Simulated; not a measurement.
# Ga2Ca2N2, PBE: a self-consistent calculation at fixed positions

Program: an electronic-structure code (development build), plane waves with its own PAW datasets. The cell is strained, with displaced atoms. It was generated, and needn't be a real material.

## Input

Lengths are in Å, energies in eV and positions fractional. Keys for the starting density, mixing and convergence are left out.

```yaml
crystal:
  lattice:
    - [3.679247, 0.045644, -0.04575]
    - [0.045644, 3.598382, -0.004073]
    - [-0.096858, -0.008623, 7.604089]
  atoms:
    - { symbol: Ga, position: [0.995023, 0.526512, 0.08421] }
    - { symbol: Ga, position: [0.48874, 0.997674, 0.937978] }
    - { symbol: Ca, position: [0.004193, 0.459914, 0.662772] }
    - { symbol: Ca, position: [0.546269, 0.968068, 0.366624] }
    - { symbol: "N", position: [0.043378, 0.517446, 0.332613] }
    - { symbol: "N", position: [0.574481, 0.985351, 0.68873] }
kpoints:
  mp_grid: { grid: [5, 5, 3], shift: [0.0, 0.5, 0.5] }
magnetization:
  spin_polarized: false
scf:
  occupations: { method: fermi_dirac }
  lower_state_search: "off"
hamiltonian:
  pseudopotentials: { kind: paw }
  xc: pbe
basis:
  ecutwfc: 420
```

## Result

- Free energy: -11971.6615 eV per cell, -1995.2769 eV per atom (its zero depends on the PAW datasets)
- Energy extrapolated to zero smearing: -11971.6420 eV per cell
- Valence electrons: 56
- k-points at the start of the run: 38
- Spin: not polarised

Electrons near each atom are the smooth valence density's integral over a sphere (radii in Å: Ga 1.40, Ca 1.40, N 1.02). The spheres may overlap, only waves up to 11 Å⁻¹ are summed, and the values aren't ionic charges.

| Atom | Electrons |
|---|---|
| Ga 1 | 12.25 |
| Ga 2 | 12.19 |
| Ca 3 | 8.57 |
| Ca 4 | 8.56 |
| N 5 | 4.77 |
| N 6 | 4.77 |

Long-wave Fourier components of the smooth valence density, as its integral over the cell times exp(-iG·r), in electrons:

| h k l | d, Å | Re | Im |
|---|---|---|---|
| 0 0 1 | 7.602 | 6.87 | -0.25 |
| 0 0 2 | 3.801 | 3.42 | -0.33 |
| 1 0 0 | 3.678 | 0.58 | 2.06 |
| 0 1 0 | 3.598 | 0.22 | 2.28 |
| 1 0 -1 | 3.344 | 0.28 | 3.53 |
| 1 0 1 | 3.278 | -1.01 | -6.66 |
| 0 1 -1 | 3.254 | -2.73 | -4.41 |
| 0 1 1 | 3.250 | 3.17 | 6.66 |
| 1 0 -2 | 2.677 | -3.98 | 17.1 |
| 0 1 -2 | 2.615 | 4.02 | -16.5 |
| 0 1 2 | 2.611 | 1.87 | 18.3 |
| 1 0 2 | 2.610 | -2.38 | -18.7 |
| 1 1 0 | 2.604 | -32.0 | 2.01 |
| 1 -1 0 | 2.540 | -30.5 | 3.55 |

This state isn't known to be the ground state.
